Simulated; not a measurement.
# Ba2O2, PBE: a self-consistent calculation at fixed positions

Program: an electronic-structure code (development build), plane waves with its own PAW datasets. The cell is strained, with displaced atoms. It was generated, and needn't be a real material.

## Input

Lengths are in Å, energies in eV and positions fractional. Keys for the starting density, mixing and convergence are left out.

```yaml
crystal:
  lattice:
    - [-2.910386, 5.726449, 2.921463]
    - [2.810175, 0.018418, 2.784416]
    - [2.833046, 2.826781, -0.004453]
  atoms:
    - { symbol: Ba, position: [0.996171, 0.013068, 0.01372] }
    - { symbol: Ba, position: [0.492668, 0.436472, 0.998794] }
    - { symbol: O, position: [0.267961, 0.752072, 0.497004] }
    - { symbol: O, position: [0.766988, 0.265034, 0.495548] }
kpoints:
  mp_grid: { grid: [3, 5, 6], shift: [0.0, 0.5, 0.0] }
magnetization:
  spin_polarized: false
scf:
  occupations: { method: fermi_dirac }
  lower_state_search: "off"
hamiltonian:
  pseudopotentials: { kind: paw }
  xc: pbe
basis:
  ecutwfc: 420
```

## Result

- Free energy: -13038.9910 eV per cell, -3259.7478 eV per atom (its zero depends on the PAW datasets)
- Energy extrapolated to zero smearing: -13038.9910 eV per cell
- Valence electrons: 32
- k-points at the start of the run: 46
- Spin: not polarised

Electrons near each atom are the smooth valence density's integral over a sphere (radii in Å: Ba 1.40, O 0.95). The spheres may overlap, only waves up to 11 Å⁻¹ are summed, and the values aren't ionic charges.

| Atom | Electrons |
|---|---|
| Ba 1 | 7.39 |
| Ba 2 | 7.41 |
| O 3 | 5.56 |
| O 4 | 5.55 |

Long-wave Fourier components of the smooth valence density, as its integral over the cell times exp(-iG·r), in electrons:

| h k l | d, Å | Re | Im |
|---|---|---|---|
| 1 0 0 | 6.676 | -0.04 | -0.16 |
| 0 1 1 | 3.403 | 0.64 | -2.41 |
| 1 0 1 | 3.402 | 0.07 | -0.50 |
| 0 1 0 | 3.365 | -0.10 | -1.94 |
| 2 0 0 | 3.338 | -1.38 | 2.72 |
| 0 0 1 | 3.267 | -1.74 | -0.54 |
| 1 1 1 | 3.260 | -2.07 | 2.53 |
| 1 -1 0 | 3.232 | -2.03 | -0.40 |
| 1 -1 -1 | 2.846 | 14.9 | -1.22 |
| 2 0 1 | 2.840 | 15.0 | -1.56 |
| 1 1 0 | 2.820 | 14.6 | -0.32 |
| 1 0 -1 | 2.619 | -0.02 | 0.19 |
| 2 1 1 | 2.611 | 0.05 | -1.47 |
| 2 -1 0 | 2.599 | 0.47 | 1.03 |

This state isn't known to be the ground state.
